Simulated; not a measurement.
# Sr4Sn2S8, r2SCAN: a self-consistent calculation at fixed positions

Program: an electronic-structure code (development build), plane waves with its own PAW datasets. The cell is a slab in vacuum. It was generated, and needn't be a real material.

## Input

Lengths are in Å, energies in eV and positions fractional. Keys for the starting density, mixing and convergence are left out.

```yaml
crystal:
  lattice:
    - [6.431775, 0.0, 0.0]
    - [0.004411, -10.065841, 0.0]
    - [0.0, 0.0, 14.547671]
  atoms:
    - { symbol: Sr, position: [0.99967, 0.99272, 0.256482] }
    - { symbol: Sr, position: [0.995377, 0.498401, 0.258607] }
    - { symbol: Sr, position: [0.381657, 0.747294, 0.115747] }
    - { symbol: Sr, position: [0.556801, 0.241629, 0.371361] }
    - { symbol: Sn, position: [0.605579, 0.739065, 0.357062] }
    - { symbol: Sn, position: [0.359796, 0.24818, 0.132879] }
    - { symbol: S, position: [0.074459, 0.940146, 0.026008] }
    - { symbol: S, position: [0.462028, 0.045889, 0.210365] }
    - { symbol: S, position: [0.072875, 0.55066, 0.031399] }
    - { symbol: S, position: [0.468187, 0.438614, 0.214289] }
    - { symbol: S, position: [0.240866, 0.74044, 0.325534] }
    - { symbol: S, position: [0.066752, 0.243197, 0.380635] }
    - { symbol: S, position: [0.781772, 0.73763, 0.211132] }
    - { symbol: S, position: [0.971091, 0.246224, 0.151951] }
kpoints:
  mp_grid: { grid: [3, 2, 1], shift: [0.0, 0.0, 0.0] }
magnetization:
  spin_polarized: false
scf:
  occupations: { method: methfessel_paxton, width: 0.0221 }
  lower_state_search: "off"
hamiltonian:
  pseudopotentials: { kind: paw }
  xc: r2scan
basis:
  ecutwfc: 500
```

## Result

- Free energy: -33555.9169 eV per cell, -2396.8512 eV per atom (its zero depends on the PAW datasets)
- Energy extrapolated to zero smearing: -33555.9169 eV per cell
- Valence electrons: 116
- k-points at the start of the run: 4
- Spin: not polarised

Electrons near each atom are the smooth valence density's integral over a sphere (radii in Å: Sr 1.40, Sn 1.40, S 1.32). The spheres may overlap, only waves up to 11 Å⁻¹ are summed, and the values aren't ionic charges.

| Atom | Electrons |
|---|---|
| Sr 1 | 7.97 |
| Sr 2 | 7.99 |
| Sr 3 | 7.96 |
| Sr 4 | 7.92 |
| Sn 5 | 12.24 |
| Sn 6 | 12.21 |
| S 7 | 4.95 |
| S 8 | 5.30 |
| S 9 | 4.95 |
| S 10 | 5.33 |
| S 11 | 5.34 |
| S 12 | 5.19 |
| S 13 | 5.40 |
| S 14 | 5.18 |

Long-wave Fourier components of the smooth valence density, as the integral over the cell of the density times exp(-iG·r), in electrons:

| h k l | d, Å | Re | Im |
|---|---|---|---|
| 0 0 1 | 14.548 | 12.6 | -85.7 |
| 0 1 0 | 10.066 | -0.78 | 0.56 |
| 0 1 1 | 8.278 | -0.15 | -0.82 |
| 0 1 -1 | 8.278 | 0.94 | -2.52 |
| 0 0 2 | 7.274 | -28.8 | -4.93 |
| 1 0 0 | 6.432 | -3.52 | -12.6 |
| 0 1 2 | 5.896 | -8.81 | -0.77 |
| 0 1 -2 | 5.896 | 10.0 | 0.24 |
| 1 0 1 | 5.883 | 0.98 | -9.68 |
| 1 0 -1 | 5.883 | 12.4 | -21.2 |
| 1 1 0 | 5.421 | -8.29 | -3.05 |
| 1 -1 0 | 5.419 | 8.79 | 1.22 |
| 1 1 1 | 5.080 | -2.76 | 14.0 |
| 1 1 -1 | 5.080 | 3.11 | -1.85 |

This state isn't known to be the ground state.
